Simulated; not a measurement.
# Y2F4Cu2, LDA with spin-orbit coupling: a self-consistent calculation at fixed positions

Program: an electronic-structure code (development build), plane waves with its own PAW datasets. The cell is a known structure type with other elements put in, then strained and with its atoms displaced. It was generated, and needn't be a real material.

## Input

Lengths are in Å, energies in eV and positions fractional. Keys for the starting density, mixing and convergence are left out.

```yaml
crystal:
  lattice:
    - [1.826043, 3.252066, 0.008378]
    - [-1.777774, 3.224197, -0.059171]
    - [0.21767, -0.094497, 11.748966]
  atoms:
    - { symbol: "Y", position: [0.966049, 0.982123, 0.013037] }
    - { symbol: "Y", position: [0.020819, 0.942095, 0.486882] }
    - { symbol: F, position: [0.303409, 0.310035, 0.105834] }
    - { symbol: F, position: [0.614476, 0.625956, 0.589616] }
    - { symbol: F, position: [0.321211, 0.334875, 0.399454] }
    - { symbol: F, position: [0.661837, 0.732866, 0.905009] }
    - { symbol: Cu, position: [0.287765, 0.400889, 0.247209], spin: 1, spin_axis: [0.01852, -0.00804, 0.9998] }
    - { symbol: Cu, position: [0.700699, 0.689714, 0.751884], spin: 1, spin_axis: [0.01852, -0.00804, 0.9998] }
kpoints:
  mp_grid: { grid: [6, 6, 2], shift: [0.0, 0.5, 0.0] }
magnetization:
  noncollinear: true
  spin_orbit: true
scf:
  occupations: { method: fermi_dirac }
hamiltonian:
  pseudopotentials: { kind: paw_fr }
  xc: lda
total_charge: -1
basis:
  ecutwfc: 420
```

## Result

- Free energy: -23770.7819 eV per cell, -2971.3477 eV per atom (its zero depends on the PAW datasets)
- Energy extrapolated to zero smearing: -23770.6636 eV per cell
- Valence electrons: 89
- k-points at the start of the run: 72
- Spin: spinor wavefunctions, with every site's spin moment under 0.01 μB

Electrons near each atom are the smooth valence density's integral over a sphere (radii in Å: Y 1.40, F 0.96, Cu 1.40). The spheres may overlap, only waves up to 11 Å⁻¹ are summed, and the values aren't ionic charges.

| Atom | Electrons |
|---|---|
| Y 1 | 9.01 |
| Y 2 | 9.07 |
| F 3 | 6.86 |
| F 4 | 6.72 |
| F 5 | 6.80 |
| F 6 | 6.76 |
| Cu 7 | 19.58 |
| Cu 8 | 18.83 |

Long-wave Fourier components of the smooth valence density, as its integral over the cell times exp(-iG·r), in electrons:

| h k l | d, Å | Re | Im |
|---|---|---|---|
| 0 0 1 | 11.742 | 0.28 | -2.46 |
| 0 0 2 | 5.871 | -9.53 | -0.15 |
| 0 0 3 | 3.914 | -2.49 | -2.67 |
| 1 1 0 | 3.237 | -17.7 | 6.77 |
| 1 0 0 | 3.169 | -8.40 | -1.63 |
| 1 1 -1 | 3.134 | -38.1 | 6.34 |
| 0 1 0 | 3.127 | -16.2 | 7.38 |
| 1 1 1 | 3.108 | 27.9 | -3.06 |
| 1 0 1 | 3.079 | -37.5 | -0.73 |
| 0 1 -1 | 3.052 | 36.3 | -6.41 |
| 1 0 -1 | 3.040 | 40.0 | 5.66 |
| 0 1 1 | 2.992 | -29.2 | 5.79 |
| 0 0 4 | 2.935 | 22.6 | 0.42 |
| 1 1 -2 | 2.855 | 24.2 | 0.38 |

This state isn't known to be the ground state.
